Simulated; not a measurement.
# Cl3Mo, r2SCAN: a self-consistent calculation at fixed positions

Program: an electronic-structure code (development build), plane waves with its own PAW datasets. The cell is a known structure type with other elements put in, at an estimated volume. It was generated, and needn't be a real material.

## Input

Lengths are in Å, energies in eV and positions fractional. Keys for the starting density, mixing and convergence are left out.

```yaml
crystal:
  lattice:
    - [4.949172, 0.0, 0.0]
    - [0.0, 4.949172, 0.0]
    - [0.0, 0.0, 4.949172]
  atoms:
    - { symbol: Cl, position: [0.5, 0.0, 0.0] }
    - { symbol: Cl, position: [0.0, 0.5, 0.0] }
    - { symbol: Cl, position: [0.0, 0.0, 0.5] }
    - { symbol: Mo, position: [0.0, 0.0, 0.0] }
kpoints:
  mp_grid: { grid: [4, 4, 4], shift: [0.0, 0.0, 0.0] }
magnetization:
  spin_polarized: false
scf:
  occupations: { method: fermi_dirac, width: 0.1072 }
  lower_state_search: "off"
hamiltonian:
  pseudopotentials: { kind: paw }
  xc: r2scan
basis:
  ecutwfc: 500
```

## Result

- Free energy: -8220.8140 eV per cell, -2055.2035 eV per atom (its zero depends on the PAW datasets)
- Energy extrapolated to zero smearing: -8220.7208 eV per cell
- Valence electrons: 35
- k-points at the start of the run: 10
- Spin: not polarised

Electrons near each atom are the smooth valence density's integral over a sphere (radii in Å: Cl 1.28, Mo 1.40). The spheres may overlap, only waves up to 11 Å⁻¹ are summed, and the values aren't ionic charges.

| Atom | Electrons |
|---|---|
| Cl 1 | 6.25 |
| Cl 2 | 6.25 |
| Cl 3 | 6.25 |
| Mo 4 | 12.31 |

Long-wave Fourier components of the smooth valence density, as the integral over the cell of the density times exp(-iG·r), in electrons:

| h k l | d, Å | Re | Im |
|---|---|---|---|
| 0 0 1 | 4.949 | 16.1 | 0.00 |
| 0 1 0 | 4.949 | 16.1 | 0.00 |
| 1 0 0 | 4.949 | 16.1 | 0.00 |
| 0 1 1 | 3.500 | 4.46 | 0.00 |
| 0 1 -1 | 3.500 | 4.46 | 0.00 |
| 1 0 1 | 3.500 | 4.46 | 0.00 |
| 1 0 -1 | 3.500 | 4.46 | 0.00 |
| 1 1 0 | 3.500 | 4.46 | 0.00 |
| 1 -1 0 | 3.500 | 4.46 | 0.00 |
| 1 1 1 | 2.857 | -2.45 | 0.00 |
| 1 1 -1 | 2.857 | -2.45 | 0.00 |
| 1 -1 1 | 2.857 | -2.45 | 0.00 |
| 1 -1 -1 | 2.857 | -2.45 | 0.00 |
| 0 0 2 | 2.475 | 13.5 | 0.00 |

This state isn't known to be the ground state.
